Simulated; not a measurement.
# BaCl2, PBE: a self-consistent calculation at fixed positions

Program: an electronic-structure code (development build), plane waves with its own PAW datasets. The cell is strained, with displaced atoms. It was generated, and needn't be a real material.

## Input

Lengths are in Å, energies in eV and positions fractional. Keys for the starting density, mixing and convergence are left out.

```yaml
crystal:
  lattice:
    - [-0.089258, 3.400287, 3.494056]
    - [3.841983, -0.187047, 3.591845]
    - [3.78763, 3.443723, -0.132694]
  atoms:
    - { symbol: Ba, position: [0.958059, 0.015878, 0.093106] }
    - { symbol: Cl, position: [0.247507, 0.213805, 0.23312] }
    - { symbol: Cl, position: [0.725498, 0.696665, 0.770913] }
kpoints:
  mp_grid: { grid: [4, 4, 4], shift: [0.5, 0.5, 0.0] }
magnetization:
  spin_polarized: false
scf:
  occupations: { method: fermi_dirac }
  lower_state_search: "off"
hamiltonian:
  pseudopotentials: { kind: paw }
  xc: pbe
basis:
  ecutwfc: 420
```

## Result

- Free energy: -8115.4813 eV per cell, -2705.1604 eV per atom (its zero depends on the PAW datasets)
- Energy extrapolated to zero smearing: -8115.4813 eV per cell
- Valence electrons: 24
- k-points at the start of the run: 32
- Spin: not polarised

Electrons near each atom are the smooth valence density's integral over a sphere (radii in Å: Ba 1.40, Cl 1.28). The spheres may overlap, only waves up to 11 Å⁻¹ are summed, and the values aren't ionic charges.

| Atom | Electrons |
|---|---|
| Ba 1 | 7.43 |
| Cl 2 | 6.32 |
| Cl 3 | 6.25 |

Long-wave Fourier components of the smooth valence density, as the integral over the cell of the density times exp(-iG·r), in electrons:

| h k l | d, Å | Re | Im |
|---|---|---|---|
| 0 1 0 | 4.354 | 5.13 | -0.69 |
| 0 0 1 | 4.269 | 5.88 | -3.07 |
| 1 0 0 | 4.186 | 4.59 | 1.37 |
| 1 1 1 | 4.055 | 4.83 | -2.12 |
| 0 1 1 | 3.857 | -5.26 | -5.74 |
| 1 1 0 | 3.603 | -3.73 | -2.43 |
| 1 0 1 | 3.508 | -4.42 | -2.04 |
| 1 0 -1 | 2.648 | 7.45 | 2.55 |
| 1 -1 0 | 2.648 | 8.20 | -0.20 |
| 1 2 1 | 2.618 | 6.79 | 2.11 |
| 0 1 -1 | 2.599 | 7.56 | 2.80 |
| 1 1 2 | 2.546 | 6.31 | -0.24 |
| 2 1 1 | 2.436 | 6.49 | 1.76 |
| 0 2 1 | 2.324 | 1.25 | -1.33 |

This state isn't known to be the ground state.
